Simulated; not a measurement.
# Au2NiNd, r2SCAN +U: a self-consistent calculation at fixed positions

Program: an electronic-structure code (development build), plane waves with its own PAW datasets. The cell is a known structure type with other elements put in, then strained and with its atoms displaced. It was generated, and needn't be a real material.

## Input

Lengths are in Å, energies in eV and positions fractional. Keys for the starting density, mixing and convergence are left out.

```yaml
crystal:
  lattice:
    - [0.013229, 3.248434, 3.329623]
    - [3.297815, 0.11794, 3.224912]
    - [3.410533, 3.256441, 0.005222]
  atoms:
    - { symbol: Au, position: [0.298101, 0.250351, 0.208298] }
    - { symbol: Au, position: [0.683126, 0.739013, 0.768369] }
    - { symbol: Ni, position: [0.951456, 0.024933, 0.026062] }
    - { symbol: Nd, position: [0.462243, 0.453548, 0.525073] }
kpoints:
  mp_grid: { grid: [5, 5, 5], shift: [0.5, 0.0, 0.5] }
magnetization:
  spin_polarized: true
scf:
  occupations: { method: fermi_dirac }
hamiltonian:
  pseudopotentials: { kind: paw }
  xc: r2scan
  hubbard:
    projectors: all-electron-ortho-atomic
    sites:
      - { species: Nd, l: f, u_eff: 3.72 }
      - { species: Ni, l: d, u_eff: 3.69 }
basis:
  ecutwfc: 500
```

## Result

- Free energy: -39516.2526 eV per cell, -9879.0631 eV per atom (its zero depends on the PAW datasets)
- Energy extrapolated to zero smearing: -39516.2293 eV per cell
- Valence electrons: 70
- k-points at the start of the run: 63
- Spin: collinear
- Total spin moment of the cell: about 2.2 μB

Electrons near each atom are the smooth valence density's integral over a sphere (radii in Å: Au 1.40, Ni 1.38, Nd 1.40). The spheres may overlap, only waves up to 11 Å⁻¹ are summed, and the values aren't ionic charges. The spin moments are the program's own, from other spheres that don't overlap.

| Atom | Electrons | Spin moment, μB |
|---|---|---|
| Au 1 | 18.18 | -0.01 |
| Au 2 | 18.17 | -0.01 |
| Ni 3 | 17.51 | -0.95 |
| Nd 4 | 11.85 | 2.97 |

Long-wave Fourier components of the smooth valence density, as its integral over the cell times exp(-iG·r), in electrons:

| h k l | d, Å | Re | Im |
|---|---|---|---|
| 1 1 1 | 3.830 | 12.8 | -2.37 |
| 0 0 1 | 3.816 | 11.7 | -0.74 |
| 1 0 0 | 3.807 | -3.72 | 1.95 |
| 0 1 0 | 3.647 | 5.89 | -4.67 |
| 0 1 1 | 3.345 | -4.29 | -6.23 |
| 1 1 0 | 3.272 | -2.91 | 3.62 |
| 1 0 1 | 3.190 | -3.26 | -0.67 |
| 1 0 -1 | 2.376 | 30.4 | 6.94 |
| 1 1 2 | 2.355 | 33.5 | 3.10 |
| 2 1 1 | 2.325 | 29.5 | 9.18 |
| 1 2 1 | 2.303 | 31.5 | 3.95 |
| 1 -1 0 | 2.264 | 30.7 | 5.38 |
| 0 1 -1 | 2.245 | 31.5 | 1.16 |
| 0 1 2 | 2.037 | 1.42 | -5.80 |

This state isn't known to be the ground state. An open f shell has many self-consistent states, and a run often ends in a higher one.
